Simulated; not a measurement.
# Cs2Ta4, PBE: a self-consistent calculation at fixed positions

Program: an electronic-structure code (development build), plane waves with its own PAW datasets. The cell is a known structure type with other elements put in, at an estimated volume. It was generated, and needn't be a real material.

## Input

Lengths are in Å, energies in eV and positions fractional. Keys for the starting density, mixing and convergence are left out.

```yaml
crystal:
  lattice:
    - [0.0, 4.400356, 4.400356]
    - [4.400356, 0.0, 4.400356]
    - [4.400356, 4.400356, 0.0]
  atoms:
    - { symbol: Cs, position: [0.0, 0.0, 0.0] }
    - { symbol: Cs, position: [0.25, 0.25, 0.25] }
    - { symbol: Ta, position: [0.625, 0.625, 0.625] }
    - { symbol: Ta, position: [0.125, 0.625, 0.625] }
    - { symbol: Ta, position: [0.625, 0.625, 0.125] }
    - { symbol: Ta, position: [0.625, 0.125, 0.625] }
kpoints:
  mp_grid: { grid: [4, 4, 4], shift: [0.0, 0.0, 0.0] }
magnetization:
  spin_polarized: false
scf:
  occupations: { method: fermi_dirac }
  lower_state_search: "off"
hamiltonian:
  pseudopotentials: { kind: paw }
  xc: pbe
basis:
  ecutwfc: 420
```

## Result

- Free energy: -51059.6861 eV per cell, -8509.9477 eV per atom (its zero depends on the PAW datasets)
- Energy extrapolated to zero smearing: -51059.4936 eV per cell
- Valence electrons: 70
- k-points at the start of the run: 8
- Spin: not polarised

Electrons near each atom are the smooth valence density's integral over a sphere (radii in Å: Cs 1.40, Ta 1.40). The spheres may overlap, only waves up to 11 Å⁻¹ are summed, and the values aren't ionic charges.

| Atom | Electrons |
|---|---|
| Cs 1 | 6.74 |
| Cs 2 | 6.74 |
| Ta 3 | 10.95 |
| Ta 4 | 10.95 |
| Ta 5 | 10.95 |
| Ta 6 | 10.95 |

Long-wave Fourier components of the smooth valence density, as its integral over the cell times exp(-iG·r), in electrons:

| h k l | d, Å | Re | Im |
|---|---|---|---|
| 0 0 1 | 5.081 | -8.25 | 8.25 |
| 0 1 0 | 5.081 | -8.25 | 8.25 |
| 1 0 0 | 5.081 | -8.25 | 8.25 |
| 1 1 1 | 5.081 | -8.25 | -8.25 |
| 0 1 -1 | 3.111 | 6.54 | 0.00 |
| 1 0 -1 | 3.111 | 6.54 | 0.00 |
| 1 1 2 | 3.111 | 6.54 | 0.00 |
| 1 2 1 | 3.111 | 6.54 | 0.00 |
| 1 -1 0 | 3.111 | 6.54 | 0.00 |
| 2 1 1 | 3.111 | 6.54 | 0.00 |
| 0 1 2 | 2.654 | 9.95 | 9.95 |
| 0 2 1 | 2.654 | 9.95 | 9.95 |
| 1 0 2 | 2.654 | 9.95 | 9.95 |
| 1 1 -1 | 2.654 | 9.95 | -9.95 |

This state isn't known to be the ground state.
